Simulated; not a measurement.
# K4Ag2Lu2, PBE0: a self-consistent calculation at fixed positions

Program: an electronic-structure code (development build), plane waves with its own PAW datasets. The cell is a known structure type with other elements put in, at an estimated volume. It was generated, and needn't be a real material.

## Input

Lengths are in Å, energies in eV and positions fractional. Keys for the starting density, mixing and convergence are left out.

```yaml
crystal:
  lattice:
    - [5.138654, 4.080407, 0.0]
    - [5.138654, -4.080407, 0.0]
    - [0.0, 0.0, -6.182136]
  atoms:
    - { symbol: K, position: [0.6822, 0.9744, 0.76] }
    - { symbol: K, position: [0.3178, 0.0256, 0.26] }
    - { symbol: K, position: [0.9744, 0.6822, 0.24] }
    - { symbol: K, position: [0.0256, 0.3178, 0.74] }
    - { symbol: Ag, position: [0.5023, 0.5023, 0.0] }
    - { symbol: Ag, position: [0.4977, 0.4977, 0.5] }
    - { symbol: Lu, position: [0.237, 0.763, 0.75] }
    - { symbol: Lu, position: [0.763, 0.237, 0.25] }
kpoints:
  mp_grid: { grid: [2, 2, 2], shift: [0, 0, 0] }
magnetization:
  spin_polarized: false
scf:
  occupations: { method: fermi_dirac }
hamiltonian:
  pseudopotentials: { kind: paw }
  xc: pbe0
basis:
  ecutwfc: 420
```

## Result

The hybrid ran on the mesh above. Its free energy and density were then corrected to a 3×3×3 mesh, by adding the change that a PBE run showed between the two meshes.

- Free energy: -50795.6734 eV per cell, -6349.4592 eV per atom (its zero depends on the PAW datasets)
- Valence electrons: 124
- k-points at the start of the run: 6
- Spin: not polarised

Electrons near each atom are the smooth valence density's integral over a sphere (radii in Å: K 1.40, Ag 1.40, Lu 1.40). The spheres may overlap, only waves up to 11 Å⁻¹ are summed, and the values aren't ionic charges.

| Atom | Electrons |
|---|---|
| K 1 | 7.89 |
| K 2 | 7.89 |
| K 3 | 7.89 |
| K 4 | 7.89 |
| Ag 5 | 18.18 |
| Ag 6 | 18.18 |
| Lu 7 | 22.85 |
| Lu 8 | 22.85 |

Long-wave Fourier components of the smooth valence density, as its integral over the cell times exp(-iG·r), in electrons:

| h k l | d, Å | Re | Im |
|---|---|---|---|
| 0 1 0 | 6.391 | -22.3 | 0.00 |
| 1 0 0 | 6.391 | -22.3 | 0.00 |
| 1 1 0 | 5.139 | 60.0 | 0.00 |
| 0 1 1 | 4.443 | -30.7 | 1.33 |
| 0 1 -1 | 4.443 | 30.7 | 1.33 |
| 1 0 1 | 4.443 | 30.7 | 1.33 |
| 1 0 -1 | 4.443 | -30.7 | 1.33 |
| 1 -1 0 | 4.080 | -15.0 | 0.00 |
| 1 1 1 | 3.952 | 0.00 | 0.42 |
| 1 1 -1 | 3.952 | 0.00 | 0.42 |
| 1 -1 1 | 3.405 | -15.5 | 0.00 |
| 1 -1 -1 | 3.405 | 15.5 | 0.00 |
| 0 2 0 | 3.196 | -5.47 | 0.00 |
| 2 0 0 | 3.196 | -5.47 | 0.00 |

This state isn't known to be the ground state.
